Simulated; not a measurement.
# Zn2Al4O8, PBE: a self-consistent calculation at fixed positions

Program: an electronic-structure code (development build), plane waves with its own PAW datasets. The cell is a slab in vacuum. It was generated, and needn't be a real material.

## Input

Lengths are in Å, energies in eV and positions fractional. Keys for the starting density, mixing and convergence are left out.

```yaml
crystal:
  lattice:
    - [5.659426, 0.0, 0.0]
    - [2.860424, 4.854632, 0.0]
    - [0.0, 0.0, 14.015299]
  atoms:
    - { symbol: Zn, position: [0.403565, 0.472725, 0.291131] }
    - { symbol: Zn, position: [0.105735, 0.1175, 0.227431] }
    - { symbol: Al, position: [0.630605, 0.61145, 0.103814] }
    - { symbol: Al, position: [0.120822, 0.565101, 0.093812] }
    - { symbol: Al, position: [0.746092, 0.762378, 0.26263] }
    - { symbol: Al, position: [0.584271, 0.095988, 0.093774] }
    - { symbol: O, position: [0.25896, 0.297166, 0.021436] }
    - { symbol: O, position: [0.449063, 0.932076, 0.168867] }
    - { symbol: O, position: [0.430443, 0.434508, 0.166402] }
    - { symbol: O, position: [0.945068, 0.466087, 0.174956] }
    - { symbol: O, position: [0.732118, 0.300034, 0.016705] }
    - { symbol: O, position: [0.883102, 0.958954, 0.193195] }
    - { symbol: O, position: [0.351111, 0.698906, 0.033667] }
    - { symbol: O, position: [0.765339, 0.779428, 0.032329] }
kpoints:
  mp_grid: { grid: [4, 4, 1], shift: [0.5, 0.0, 0.0] }
magnetization:
  spin_polarized: false
scf:
  occupations: { method: fermi_dirac }
  lower_state_search: "off"
hamiltonian:
  pseudopotentials: { kind: paw }
  xc: pbe
basis:
  ecutwfc: 420
```

## Result

- Free energy: -13326.9166 eV per cell, -951.9226 eV per atom (its zero depends on the PAW datasets)
- Energy extrapolated to zero smearing: -13326.8229 eV per cell
- Valence electrons: 84
- k-points at the start of the run: 8
- Spin: not polarised

Electrons near each atom are the smooth valence density's integral over a sphere (radii in Å: Zn 1.40, Al 1.40, O 0.95). The spheres may overlap, only waves up to 11 Å⁻¹ are summed, and the values aren't ionic charges.

| Atom | Electrons |
|---|---|
| Zn 1 | 11.48 |
| Zn 2 | 11.92 |
| Al 3 | 4.86 |
| Al 4 | 4.61 |
| Al 5 | 2.68 |
| Al 6 | 4.12 |
| O 7 | 5.68 |
| O 8 | 5.92 |
| O 9 | 5.90 |
| O 10 | 5.94 |
| O 11 | 5.40 |
| O 12 | 5.73 |
| O 13 | 5.56 |
| O 14 | 5.84 |

Long-wave Fourier components of the smooth valence density, as its integral over the cell times exp(-iG·r), in electrons:

| h k l | d, Å | Re | Im |
|---|---|---|---|
| 0 0 1 | 14.015 | 39.5 | -55.1 |
| 0 0 2 | 7.008 | -11.7 | -28.7 |
| 1 1 0 | 4.903 | 4.25 | 1.14 |
| 1 0 0 | 4.876 | -6.24 | -7.23 |
| 0 1 0 | 4.855 | -7.78 | -5.79 |
| 0 0 3 | 4.672 | 0.03 | 7.35 |
| 1 1 1 | 4.628 | -3.83 | -5.85 |
| 1 1 -1 | 4.628 | -3.41 | 3.81 |
| 1 0 1 | 4.605 | -10.5 | 4.23 |
| 1 0 -1 | 4.605 | 5.78 | 0.13 |
| 0 1 1 | 4.587 | -7.02 | 3.07 |
| 0 1 -1 | 4.587 | 3.34 | -3.36 |
| 1 1 2 | 4.017 | -9.99 | 8.16 |
| 1 1 -2 | 4.017 | -2.19 | -3.39 |

This state isn't known to be the ground state.
